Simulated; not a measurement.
# PdSb2Cs2Br4, PBE: a self-consistent calculation at fixed positions

Program: an electronic-structure code (development build), plane waves with its own PAW datasets. The cell is a known structure type with other elements put in, at an estimated volume. It was generated, and needn't be a real material.

## Input

Lengths are in Å, energies in eV and positions fractional. Keys for the starting density, mixing and convergence are left out.

```yaml
crystal:
  lattice:
    - [-4.129215, 4.129215, 4.418954]
    - [4.129215, -4.129215, 4.418954]
    - [4.129215, 4.129215, -4.418954]
  atoms:
    - { symbol: Pd, position: [0.0, 0.0, 0.0] }
    - { symbol: Sb, position: [0.34815, 0.34815, 0.0] }
    - { symbol: Sb, position: [0.65185, 0.65185, 0.0] }
    - { symbol: Cs, position: [0.75, 0.25, 0.5] }
    - { symbol: Cs, position: [0.25, 0.75, 0.5] }
    - { symbol: Br, position: [0.20356, 0.20356, 0.40712] }
    - { symbol: Br, position: [0.20356, 0.79644, 0.0] }
    - { symbol: Br, position: [0.79644, 0.79644, 0.59288] }
    - { symbol: Br, position: [0.79644, 0.20356, 0.0] }
kpoints:
  mp_grid: { grid: [3, 3, 3], shift: [0.0, 0.0, 0.0] }
magnetization:
  spin_polarized: false
scf:
  occupations: { method: fermi_dirac }
  lower_state_search: "off"
hamiltonian:
  pseudopotentials: { kind: paw }
  xc: pbe
basis:
  ecutwfc: 420
```

## Result

- Free energy: -42421.7994 eV per cell, -4713.5333 eV per atom (its zero depends on the PAW datasets)
- Energy extrapolated to zero smearing: -42421.7504 eV per cell
- Valence electrons: 94
- k-points at the start of the run: 6
- Spin: not polarised

Electrons near each atom are the smooth valence density's integral over a sphere (radii in Å: Pd 1.40, Sb 1.40, Cs 1.40, Br 1.40). The spheres may overlap, only waves up to 11 Å⁻¹ are summed, and the values aren't ionic charges.

| Atom | Electrons |
|---|---|
| Pd 1 | 17.58 |
| Sb 2 | 12.96 |
| Sb 3 | 12.96 |
| Cs 4 | 6.69 |
| Cs 5 | 6.69 |
| Br 6 | 6.16 |
| Br 7 | 6.16 |
| Br 8 | 6.16 |
| Br 9 | 6.16 |

Long-wave Fourier components of the smooth valence density, as its integral over the cell times exp(-iG·r), in electrons:

| h k l | d, Å | Re | Im |
|---|---|---|---|
| 0 1 0 | 6.034 | 7.63 | 0.00 |
| 0 1 -1 | 6.034 | 7.63 | 0.00 |
| 1 0 0 | 6.034 | 7.63 | 0.00 |
| 1 0 -1 | 6.034 | 7.63 | 0.00 |
| 0 0 1 | 5.840 | 30.2 | 0.00 |
| 1 -1 0 | 5.840 | 30.2 | 0.00 |
| 1 1 -1 | 4.419 | 15.5 | 0.00 |
| 1 -1 1 | 4.129 | 30.9 | 0.00 |
| 1 -1 -1 | 4.129 | 30.9 | 0.00 |
| 0 2 -1 | 3.524 | 15.5 | 0.00 |
| 1 1 0 | 3.524 | 15.5 | 0.00 |
| 1 1 -2 | 3.524 | 15.5 | 0.00 |
| 2 0 -1 | 3.524 | 15.5 | 0.00 |
| 0 1 1 | 3.408 | -2.03 | 0.00 |

This state isn't known to be the ground state.
